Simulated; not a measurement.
# Pt4Se8Ga, PBE: a self-consistent calculation at fixed positions

Program: an electronic-structure code (development build), plane waves with its own PAW datasets. The cell is a known structure type with other elements put in, at an estimated volume. It was generated, and needn't be a real material.

## Input

Lengths are in Å, energies in eV and positions fractional. Keys for the starting density, mixing and convergence are left out.

```yaml
crystal:
  lattice:
    - [0.0, 5.056583, 5.056583]
    - [5.056583, 0.0, 5.056583]
    - [5.056583, 5.056583, 0.0]
  atoms:
    - { symbol: Pt, position: [0.3995, 0.3995, 0.3995] }
    - { symbol: Pt, position: [0.8015, 0.3995, 0.3995] }
    - { symbol: Pt, position: [0.3995, 0.3995, 0.8015] }
    - { symbol: Pt, position: [0.3995, 0.8015, 0.3995] }
    - { symbol: Se, position: [0.6361, 0.6361, 0.6361] }
    - { symbol: Se, position: [0.0917, 0.6361, 0.6361] }
    - { symbol: Se, position: [0.6361, 0.6361, 0.0917] }
    - { symbol: Se, position: [0.6361, 0.0917, 0.6361] }
    - { symbol: Se, position: [0.1365, 0.1365, 0.1365] }
    - { symbol: Se, position: [0.5905, 0.1365, 0.1365] }
    - { symbol: Se, position: [0.1365, 0.1365, 0.5905] }
    - { symbol: Se, position: [0.1365, 0.5905, 0.1365] }
    - { symbol: Ga, position: [0.0, 0.0, 0.0] }
kpoints:
  mp_grid: { grid: [3, 3, 3], shift: [0.0, 0.0, 0.0] }
magnetization:
  spin_polarized: false
scf:
  occupations: { method: fermi_dirac, width: 0.034 }
  lower_state_search: "off"
hamiltonian:
  pseudopotentials: { kind: paw }
  xc: pbe
basis:
  ecutwfc: 420
```

## Result

- Free energy: -97627.3784 eV per cell, -7509.7983 eV per atom (its zero depends on the PAW datasets)
- Energy extrapolated to zero smearing: -97627.3515 eV per cell
- Valence electrons: 213
- k-points at the start of the run: 4
- Spin: not polarised

Electrons near each atom are the smooth valence density's integral over a sphere (radii in Å: Pt 1.40, Se 1.40, Ga 1.40). The spheres may overlap, only waves up to 11 Å⁻¹ are summed, and the values aren't ionic charges.

| Atom | Electrons |
|---|---|
| Pt 1 | 17.21 |
| Pt 2 | 17.21 |
| Pt 3 | 17.21 |
| Pt 4 | 17.21 |
| Se 5 | 15.18 |
| Se 6 | 15.18 |
| Se 7 | 15.18 |
| Se 8 | 15.18 |
| Se 9 | 15.01 |
| Se 10 | 15.01 |
| Se 11 | 15.01 |
| Se 12 | 15.01 |
| Ga 13 | 12.32 |

Long-wave Fourier components of the smooth valence density, as its integral over the cell times exp(-iG·r), in electrons:

| h k l | d, Å | Re | Im |
|---|---|---|---|
| 0 1 0 | 5.839 | -21.3 | -12.9 |
| 1 0 0 | 5.839 | -21.3 | -12.9 |
| 1 1 1 | 5.839 | -21.3 | 12.9 |
| 0 0 1 | 5.839 | -21.3 | -12.9 |
| 0 1 1 | 5.057 | 13.6 | 0.00 |
| 1 0 1 | 5.057 | 13.6 | 0.00 |
| 1 1 0 | 5.057 | 13.6 | 0.00 |
| 0 1 -1 | 3.575 | 16.3 | 0.00 |
| 1 0 -1 | 3.575 | 16.3 | 0.00 |
| 1 1 2 | 3.575 | 16.3 | 0.00 |
| 1 2 1 | 3.575 | 16.3 | 0.00 |
| 1 -1 0 | 3.575 | 16.3 | 0.00 |
| 2 1 1 | 3.575 | 16.3 | 0.00 |
| 0 2 1 | 3.049 | 18.2 | -14.4 |

This state isn't known to be the ground state.
